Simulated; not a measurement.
# Ba4Si4N8, PBE: a self-consistent calculation at fixed positions

Program: an electronic-structure code (development build), plane waves with its own PAW datasets. The cell is strained, with displaced atoms. It was generated, and needn't be a real material.

## Input

Lengths are in Å, energies in eV and positions fractional. Keys for the starting density, mixing and convergence are left out.

```yaml
crystal:
  lattice:
    - [5.473405, 0.011257, 0.033442]
    - [2.725294, -5.649957, -0.019577]
    - [-0.04526, -0.048471, -7.436949]
  atoms:
    - { symbol: Ba, position: [0.328916, 0.338667, 0.936544] }
    - { symbol: Ba, position: [0.164361, 0.663237, 0.434116] }
    - { symbol: Ba, position: [0.67188, 0.669401, 0.063774] }
    - { symbol: Ba, position: [0.819729, 0.326932, 0.567508] }
    - { symbol: Si, position: [0.064143, 0.90034, 0.855171] }
    - { symbol: Si, position: [0.431127, 0.102933, 0.351871] }
    - { symbol: Si, position: [0.958718, 0.088464, 0.135108] }
    - { symbol: Si, position: [0.550817, 0.897831, 0.627509] }
    - { symbol: "N", position: [0.398297, 0.223266, 0.577544] }
    - { symbol: "N", position: [0.101345, 0.807081, 0.076274] }
    - { symbol: "N", position: [0.609347, 0.801158, 0.421704] }
    - { symbol: "N", position: [0.904152, 0.203801, 0.926469] }
    - { symbol: "N", position: [0.336147, 0.812131, 0.746235] }
    - { symbol: "N", position: [0.165753, 0.19957, 0.250437] }
    - { symbol: "N", position: [0.665163, 0.191203, 0.254506] }
    - { symbol: "N", position: [0.847317, 0.807045, 0.744749] }
kpoints:
  mp_grid: { grid: [4, 3, 3], shift: [0.0, 0.5, 0.5] }
magnetization:
  spin_polarized: false
scf:
  occupations: { method: fermi_dirac }
  lower_state_search: "off"
hamiltonian:
  pseudopotentials: { kind: paw }
  xc: pbe
basis:
  ecutwfc: 420
```

## Result

- Free energy: -29429.2456 eV per cell, -1839.3279 eV per atom (its zero depends on the PAW datasets)
- Energy extrapolated to zero smearing: -29429.2456 eV per cell
- Valence electrons: 96
- k-points at the start of the run: 19
- Spin: not polarised

Electrons near each atom are the smooth valence density's integral over a sphere (radii in Å: Ba 1.40, Si 1.40, N 1.02). The spheres may overlap, only waves up to 11 Å⁻¹ are summed, and the values aren't ionic charges.

| Atom | Electrons |
|---|---|
| Ba 1 | 7.45 |
| Ba 2 | 7.47 |
| Ba 3 | 7.45 |
| Ba 4 | 7.47 |
| Si 5 | 6.31 |
| Si 6 | 6.39 |
| Si 7 | 6.31 |
| Si 8 | 6.05 |
| N 9 | 5.05 |
| N 10 | 5.26 |
| N 11 | 5.23 |
| N 12 | 5.18 |
| N 13 | 5.26 |
| N 14 | 5.32 |
| N 15 | 5.13 |
| N 16 | 5.16 |

Long-wave Fourier components of the smooth valence density, as the integral over the cell of the density times exp(-iG·r), in electrons:

| h k l | d, Å | Re | Im |
|---|---|---|---|
| 0 0 1 | 7.436 | -0.30 | -0.16 |
| 0 1 0 | 5.655 | 6.32 | -0.34 |
| 1 0 0 | 4.934 | 0.51 | -0.38 |
| 1 1 0 | 4.919 | 0.42 | 0.99 |
| 0 1 1 | 4.530 | -3.96 | -0.23 |
| 0 1 -1 | 4.474 | 4.64 | 0.46 |
| 1 0 -1 | 4.143 | 7.42 | -0.79 |
| 1 1 -1 | 4.113 | 6.38 | -2.42 |
| 1 1 1 | 4.093 | 6.33 | -0.20 |
| 1 0 1 | 4.080 | 7.54 | -0.45 |
| 0 0 2 | 3.718 | 5.03 | -0.44 |
| 0 1 2 | 3.125 | -8.30 | -0.18 |
| 1 -1 0 | 3.111 | 0.91 | -0.23 |
| 1 2 0 | 3.099 | 1.01 | -1.17 |

This state isn't known to be the ground state.
